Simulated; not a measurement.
# GaNi2Hf, a composed functional: a self-consistent calculation at fixed positions

Program: an electronic-structure code (development build), plane waves with its own PAW datasets. The cell is strained, with displaced atoms. It was generated, and needn't be a real material.

## Input

Lengths are in Å, energies in eV and positions fractional. Keys for the starting density, mixing and convergence are left out.

```yaml
crystal:
  lattice:
    - [0.085925, 2.998064, 3.017586]
    - [2.985106, 0.034428, 3.069083]
    - [2.976653, 3.041107, 0.042882]
  atoms:
    - { symbol: Ga, position: [0.993094, 0.01008, 0.987489] }
    - { symbol: Ni, position: [0.229273, 0.26907, 0.227237] }
    - { symbol: Ni, position: [0.759325, 0.734084, 0.750531] }
    - { symbol: Hf, position: [0.514097, 0.503855, 0.500559] }
kpoints:
  mp_grid: { grid: [5, 5, 5], shift: [0.5, 0.0, 0.0] }
magnetization:
  spin_polarized: false
scf:
  occupations: { method: methfessel_paxton, width: 0.0613 }
  lower_state_search: "off"
hamiltonian:
  pseudopotentials: { kind: paw }
  xc: { exchange: r2scan, correlation: pbesol }
basis:
  ecutwfc: 500
```

## Result

- Free energy: -31241.7812 eV per cell, -7810.4453 eV per atom (its zero depends on the PAW datasets)
- Energy extrapolated to zero smearing: -31241.7810 eV per cell
- Valence electrons: 75
- k-points at the start of the run: 63
- Spin: not polarised

Electrons near each atom are the smooth valence density's integral over a sphere (radii in Å: Ga 1.40, Ni 1.38, Hf 1.40). The spheres may overlap, only waves up to 11 Å⁻¹ are summed, and the values aren't ionic charges.

| Atom | Electrons |
|---|---|
| Ga 1 | 12.51 |
| Ni 2 | 18.09 |
| Ni 3 | 18.06 |
| Hf 4 | 24.32 |

Long-wave Fourier components of the smooth valence density, as the integral over the cell of the density times exp(-iG·r), in electrons:

| h k l | d, Å | Re | Im |
|---|---|---|---|
| 1 1 1 | 3.512 | -10.8 | 2.65 |
| 0 1 0 | 3.458 | -12.4 | -0.13 |
| 0 0 1 | 3.445 | -7.03 | 0.99 |
| 1 0 0 | 3.378 | -6.21 | 2.19 |
| 1 1 0 | 3.021 | -0.92 | -2.88 |
| 1 0 1 | 3.002 | -0.45 | -3.36 |
| 0 1 1 | 2.936 | -0.87 | -1.97 |
| 1 2 1 | 2.140 | 42.3 | 0.04 |
| 0 1 -1 | 2.133 | 41.9 | -3.03 |
| 1 1 2 | 2.127 | 41.6 | 3.06 |
| 2 1 1 | 2.126 | 41.5 | 0.97 |
| 1 0 -1 | 2.073 | 41.2 | -2.05 |
| 1 -1 0 | 2.072 | 40.8 | 0.92 |
| 2 2 1 | 1.835 | -3.36 | 2.81 |

This state isn't known to be the ground state. Spin polarisation was switched off, and a magnetic state may lie much lower.
